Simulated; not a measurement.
# Se, a composed functional: a self-consistent calculation at fixed positions

Program: an electronic-structure code (development build), plane waves with its own PAW datasets. The system is an isolated atom, molecule or cluster in a periodic box.

## Input

Lengths are in Å, energies in eV and positions fractional. Keys for the starting density, mixing and convergence are left out.

```yaml
crystal:
  lattice:
    - [9.555272, 0.0, 0.0]
    - [0.0, 10.92936, 0.0]
    - [0.0, 0.0, 11.407551]
  atoms:
    - { symbol: Se, position: [0.08982, 0.434779, 0.747374] }
kpoints:
  mp_grid: { grid: [1, 1, 1], shift: [0.0, 0.0, 0.0] }
magnetization:
  spin_polarized: false
scf:
  occupations: { method: cold, width: 0.0465 }
  lower_state_search: "off"
hamiltonian:
  pseudopotentials: { kind: paw }
  xc: { exchange: r2scan, correlation: pbe }
basis:
  ecutwfc: 500
```

## Result

- Free energy: -5473.5655 eV per cell, -5473.5655 eV per atom (its zero depends on the PAW datasets)
- Energy extrapolated to zero smearing: -5473.5541 eV per cell
- Valence electrons: 16
- k-points at the start of the run: 1
- Spin: not polarised

Electrons near each atom are the smooth valence density's integral over a sphere (radii in Å: Se 1.40). The spheres may overlap, only waves up to 11 Å⁻¹ are summed, and the values aren't ionic charges.

| Atom | Electrons |
|---|---|
| Se 1 | 14.48 |

Long-wave Fourier components of the smooth valence density, as its integral over the cell times exp(-iG·r), in electrons:

| h k l | d, Å | Re | Im |
|---|---|---|---|
| 0 0 1 | 11.408 | -0.26 | 15.5 |
| 0 1 0 | 10.929 | -14.1 | -6.15 |
| 1 0 0 | 9.555 | 12.9 | -8.16 |
| 0 1 1 | 7.892 | 6.18 | -13.6 |
| 0 1 -1 | 7.892 | -5.72 | 13.8 |
| 1 0 1 | 7.325 | 7.70 | 12.6 |
| 1 0 -1 | 7.325 | -8.11 | -12.4 |
| 1 1 0 | 7.194 | -14.6 | 2.27 |
| 1 -1 0 | 7.194 | -8.28 | 12.2 |
| 1 1 1 | 6.085 | -1.97 | -14.2 |
| 1 1 -1 | 6.085 | 2.43 | 14.1 |
| 1 -1 1 | 6.085 | -11.7 | -8.23 |
| 1 -1 -1 | 6.085 | 12.0 | 7.84 |
| 0 0 2 | 5.704 | -14.1 | -0.47 |

This state isn't known to be the ground state.
